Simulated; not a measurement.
# Ni2FB2, r2SCAN: a self-consistent calculation at fixed positions

Program: an electronic-structure code (development build), plane waves with its own PAW datasets. The cell is a known structure type with other elements put in, then strained and with its atoms displaced. It was generated, and needn't be a real material.

## Input

Lengths are in Å, energies in eV and positions fractional. Keys for the starting density, mixing and convergence are left out.

```yaml
crystal:
  lattice:
    - [-0.028383, 3.264535, -0.018765]
    - [3.233916, -0.028383, 0.028476]
    - [1.564284, 1.643434, -4.316084]
  atoms:
    - { symbol: Ni, position: [0.755665, 0.262419, 0.531923] }
    - { symbol: Ni, position: [0.223079, 0.722524, 0.480918] }
    - { symbol: F, position: [0.933395, 0.03702, 0.983237] }
    - { symbol: B, position: [0.322141, 0.379813, 0.245507] }
    - { symbol: B, position: [0.618065, 0.674838, 0.77521] }
kpoints:
  mp_grid: { grid: [6, 6, 4], shift: [0.5, 0.5, 0.0] }
magnetization:
  spin_polarized: false
scf:
  occupations: { method: gaussian, width: 0.1241 }
  lower_state_search: "off"
hamiltonian:
  pseudopotentials: { kind: paw }
  xc: r2scan
basis:
  ecutwfc: 500
```

## Result

- Free energy: -12808.6340 eV per cell, -2561.7268 eV per atom (its zero depends on the PAW datasets)
- Energy extrapolated to zero smearing: -12808.6277 eV per cell
- Valence electrons: 49
- k-points at the start of the run: 72
- Spin: not polarised

Electrons near each atom are the smooth valence density's integral over a sphere (radii in Å: Ni 1.38, F 0.96, B 1.15). The spheres may overlap, only waves up to 11 Å⁻¹ are summed, and the values aren't ionic charges.

| Atom | Electrons |
|---|---|
| Ni 1 | 18.87 |
| Ni 2 | 18.80 |
| F 3 | 6.64 |
| B 4 | 3.13 |
| B 5 | 2.91 |

Long-wave Fourier components of the smooth valence density, as its integral over the cell times exp(-iG·r), in electrons:

| h k l | d, Å | Re | Im |
|---|---|---|---|
| 0 0 1 | 4.320 | -24.1 | 1.83 |
| 1 0 1 | 3.065 | -4.71 | 2.24 |
| 0 1 0 | 3.046 | 0.30 | -1.15 |
| 1 0 0 | 3.042 | 6.31 | 2.07 |
| 0 1 1 | 3.011 | 10.9 | -0.09 |
| 1 -1 0 | 2.317 | -18.3 | 2.96 |
| 1 1 1 | 2.277 | -15.6 | -0.37 |
| 1 0 2 | 2.172 | 13.4 | 2.48 |
| 0 1 -1 | 2.170 | 4.26 | -1.63 |
| 0 0 2 | 2.160 | 24.4 | -0.66 |
| 1 0 -1 | 2.147 | 6.23 | 1.68 |
| 0 1 2 | 2.132 | -4.58 | 0.01 |
| 1 -1 1 | 2.060 | 24.4 | 2.39 |
| 1 -1 -1 | 2.025 | 24.2 | 3.34 |

This state isn't known to be the ground state.
